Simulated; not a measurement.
# Sr2H2Bi2, PBEsol: a self-consistent calculation at fixed positions

Program: an electronic-structure code (development build), plane waves with its own PAW datasets. The cell is a known structure type with other elements put in, at an estimated volume. It was generated, and needn't be a real material.

## Input

Lengths are in Å, energies in eV and positions fractional. Keys for the starting density, mixing and convergence are left out.

```yaml
crystal:
  lattice:
    - [4.633837, 0.0, 0.0]
    - [-2.316918, 4.01302, 0.0]
    - [0.0, 0.0, 8.058846]
  atoms:
    - { symbol: Sr, position: [0.0, 0.0, 0.0] }
    - { symbol: Sr, position: [0.0, 0.0, 0.5] }
    - { symbol: H, position: [0.3333, 0.6667, 0.25] }
    - { symbol: H, position: [0.6666, 0.3333, 0.75] }
    - { symbol: Bi, position: [0.3333, 0.6667, 0.75] }
    - { symbol: Bi, position: [0.6666, 0.3333, 0.25] }
kpoints:
  mp_grid: { grid: [5, 5, 3], shift: [0.0, 0.0, 0.5] }
magnetization:
  spin_polarized: false
scf:
  occupations: { method: fermi_dirac }
  lower_state_search: "off"
hamiltonian:
  pseudopotentials: { kind: paw }
  xc: pbesol
basis:
  ecutwfc: 420
```

## Result

- Free energy: -31500.5480 eV per cell, -5250.0913 eV per atom (its zero depends on the PAW datasets)
- Energy extrapolated to zero smearing: -31500.5116 eV per cell
- Valence electrons: 52
- k-points at the start of the run: 18
- Spin: not polarised

Electrons near each atom are the smooth valence density's integral over a sphere (radii in Å: Sr 1.40, H 0.66, Bi 1.40). The spheres may overlap, only waves up to 11 Å⁻¹ are summed, and the values aren't ionic charges.

| Atom | Electrons |
|---|---|
| Sr 1 | 8.05 |
| Sr 2 | 8.05 |
| H 3 | 0.47 |
| H 4 | 0.47 |
| Bi 5 | 12.94 |
| Bi 6 | 12.94 |

Long-wave Fourier components of the smooth valence density, as its integral over the cell times exp(-iG·r), in electrons:

| h k l | d, Å | Re | Im |
|---|---|---|---|
| 0 0 2 | 4.029 | -9.74 | 0.00 |
| 1 0 0 | 4.013 | 1.10 | 0.00 |
| 1 -1 0 | 4.013 | 1.10 | 0.00 |
| 0 1 0 | 4.013 | 1.10 | 0.00 |
| 1 0 1 | 3.592 | 15.1 | 0.00 |
| 1 0 -1 | 3.592 | -15.1 | 0.00 |
| 1 -1 1 | 3.592 | -15.1 | 0.00 |
| 1 -1 -1 | 3.592 | 15.1 | 0.00 |
| 0 1 1 | 3.592 | -15.1 | 0.00 |
| 0 1 -1 | 3.592 | 15.1 | 0.00 |
| 1 0 2 | 2.843 | 16.6 | 0.00 |
| 1 0 -2 | 2.843 | 16.6 | 0.00 |
| 1 -1 2 | 2.843 | 16.6 | 0.00 |
| 1 -1 -2 | 2.843 | 16.6 | 0.00 |

This state isn't known to be the ground state.
